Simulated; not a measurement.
# Sr2FCdO6, r2SCAN: a self-consistent calculation at fixed positions

Program: an electronic-structure code (development build), plane waves with its own PAW datasets. The cell is a known structure type with other elements put in, at an estimated volume, with no exact symmetry. It was generated, and needn't be a real material.

## Input

Lengths are in Å, energies in eV and positions fractional. Keys for the starting density, mixing and convergence are left out.

```yaml
crystal:
  lattice:
    - [-0.06610534, 5.49168639, -0.01512026]
    - [5.46246846, -0.06647483, -0.02469813]
    - [2.71387804, 2.72275187, -3.93781646]
  atoms:
    - { symbol: Sr, position: [0.241595, 0.746396, 0.505002] }
    - { symbol: Sr, position: [0.756416, 0.255349, 0.488254] }
    - { symbol: F, position: [0.997825, 0.993389, 0.001469] }
    - { symbol: Cd, position: [0.496264, 0.495319, 0.004485] }
    - { symbol: O, position: [0.244178, 0.230499, 0.51815] }
    - { symbol: O, position: [0.748556, 0.760332, 0.490718] }
    - { symbol: O, position: [0.203476, 0.262676, 0.025083] }
    - { symbol: O, position: [0.797021, 0.729412, 0.984384] }
    - { symbol: O, position: [0.271056, 0.784415, 0.994786] }
    - { symbol: O, position: [0.718059, 0.207565, 0.023292] }
kpoints:
  mp_grid: { grid: [4, 4, 5], shift: [0.0, 0.0, 0.5] }
magnetization:
  spin_polarized: false
scf:
  occupations: { method: fermi_dirac }
  lower_state_search: "off"
hamiltonian:
  pseudopotentials: { kind: paw }
  xc: r2scan
basis:
  ecutwfc: 500
```

## Result

- Free energy: -19587.9133 eV per cell, -1958.7913 eV per atom (its zero depends on the PAW datasets)
- Energy extrapolated to zero smearing: -19587.8102 eV per cell
- Valence electrons: 83
- k-points at the start of the run: 42
- Spin: not polarised

Electrons near each atom are the smooth valence density's integral over a sphere (radii in Å: Sr 1.40, F 0.96, Cd 1.40, O 0.95). The spheres may overlap, only waves up to 11 Å⁻¹ are summed, and the values aren't ionic charges.

| Atom | Electrons |
|---|---|
| Sr 1 | 8.06 |
| Sr 2 | 8.06 |
| F 3 | 6.47 |
| Cd 4 | 19.73 |
| O 5 | 5.52 |
| O 6 | 5.52 |
| O 7 | 5.55 |
| O 8 | 5.54 |
| O 9 | 5.52 |
| O 10 | 5.53 |

Long-wave Fourier components of the smooth valence density, as its integral over the cell times exp(-iG·r), in electrons:

| h k l | d, Å | Re | Im |
|---|---|---|---|
| 1 0 1 | 4.508 | -8.40 | 0.06 |
| 0 1 1 | 4.498 | -11.5 | 0.12 |
| 1 0 0 | 4.485 | -8.08 | -0.36 |
| 0 1 0 | 4.462 | -8.09 | -0.17 |
| 1 -1 0 | 3.920 | 18.3 | -0.79 |
| 0 0 1 | 3.918 | 19.1 | -1.34 |
| 1 1 1 | 3.826 | 18.6 | 0.70 |
| 1 -1 -1 | 2.774 | 16.3 | -0.60 |
| 1 -1 1 | 2.768 | 17.3 | -0.10 |
| 1 1 2 | 2.751 | 17.1 | 0.39 |
| 2 0 1 | 2.745 | 18.4 | 0.90 |
| 0 2 1 | 2.731 | 18.3 | 0.95 |
| 1 1 0 | 2.724 | 16.6 | 0.76 |
| 0 1 2 | 2.364 | -8.70 | 0.46 |

This state isn't known to be the ground state.
